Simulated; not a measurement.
# P2K4Be, a composed functional: a self-consistent calculation at fixed positions

Program: an electronic-structure code (development build), plane waves with its own PAW datasets. The cell is strained, with displaced atoms. It was generated, and needn't be a real material.

## Input

Lengths are in Å, energies in eV and positions fractional. Keys for the starting density, mixing and convergence are left out.

```yaml
crystal:
  lattice:
    - [5.56565, -0.062237, 0.025519]
    - [-2.836724, 5.100386, -0.034505]
    - [0.07419, -3.417151, 8.320875]
  atoms:
    - { symbol: P, position: [0.068373, 0.174816, 0.25088] }
    - { symbol: P, position: [0.949428, 0.81482, 0.755719] }
    - { symbol: K, position: [0.355863, 0.735696, 0.107867] }
    - { symbol: K, position: [0.627738, 0.232515, 0.838745] }
    - { symbol: K, position: [0.196779, 0.422056, 0.621484] }
    - { symbol: K, position: [0.778814, 0.58988, 0.373479] }
    - { symbol: Be, position: [0.005174, 0.013751, 0.006226] }
kpoints:
  mp_grid: { grid: [4, 4, 2], shift: [0.0, 0.0, 0.5] }
magnetization:
  spin_polarized: false
scf:
  occupations: { method: fermi_dirac, width: 0.053 }
  lower_state_search: "off"
hamiltonian:
  pseudopotentials: { kind: paw }
  xc: { exchange: { pbe: 0.84, b88: 0.16 }, correlation: pbesol }
basis:
  ecutwfc: 420
```

## Result

- Free energy: -7780.3080 eV per cell, -1111.4726 eV per atom (its zero depends on the PAW datasets)
- Energy extrapolated to zero smearing: -7780.3080 eV per cell
- Valence electrons: 48
- k-points at the start of the run: 16
- Spin: not polarised

Electrons near each atom are the smooth valence density's integral over a sphere (radii in Å: P 1.39, K 1.40, Be 1.31). The spheres may overlap, only waves up to 11 Å⁻¹ are summed, and the values aren't ionic charges.

| Atom | Electrons |
|---|---|
| P 1 | 4.41 |
| P 2 | 4.40 |
| K 3 | 7.83 |
| K 4 | 7.84 |
| K 5 | 7.86 |
| K 6 | 7.84 |
| Be 7 | 1.97 |

Long-wave Fourier components of the smooth valence density, as its integral over the cell times exp(-iG·r), in electrons:

| h k l | d, Å | Re | Im |
|---|---|---|---|
| 0 0 1 | 8.306 | 0.91 | 1.52 |
| 0 1 -1 | 4.975 | 1.58 | 0.81 |
| 1 -1 0 | 4.819 | -0.17 | 0.49 |
| 1 0 0 | 4.748 | 2.55 | -0.62 |
| 0 1 0 | 4.681 | -7.29 | 0.47 |
| 1 -1 1 | 4.598 | -5.71 | -2.04 |
| 1 0 -1 | 4.501 | -5.97 | -0.98 |
| 0 0 2 | 4.153 | -6.86 | -0.30 |
| 0 1 -2 | 3.948 | -7.31 | 2.28 |
| 1 -1 -1 | 3.840 | -8.89 | 3.50 |
| 1 0 1 | 3.826 | -6.93 | -1.98 |
| 0 1 1 | 3.538 | 15.8 | 1.92 |
| 1 -1 2 | 3.524 | 16.4 | 4.40 |
| 1 0 -2 | 3.463 | 16.3 | -2.04 |

This state isn't known to be the ground state.
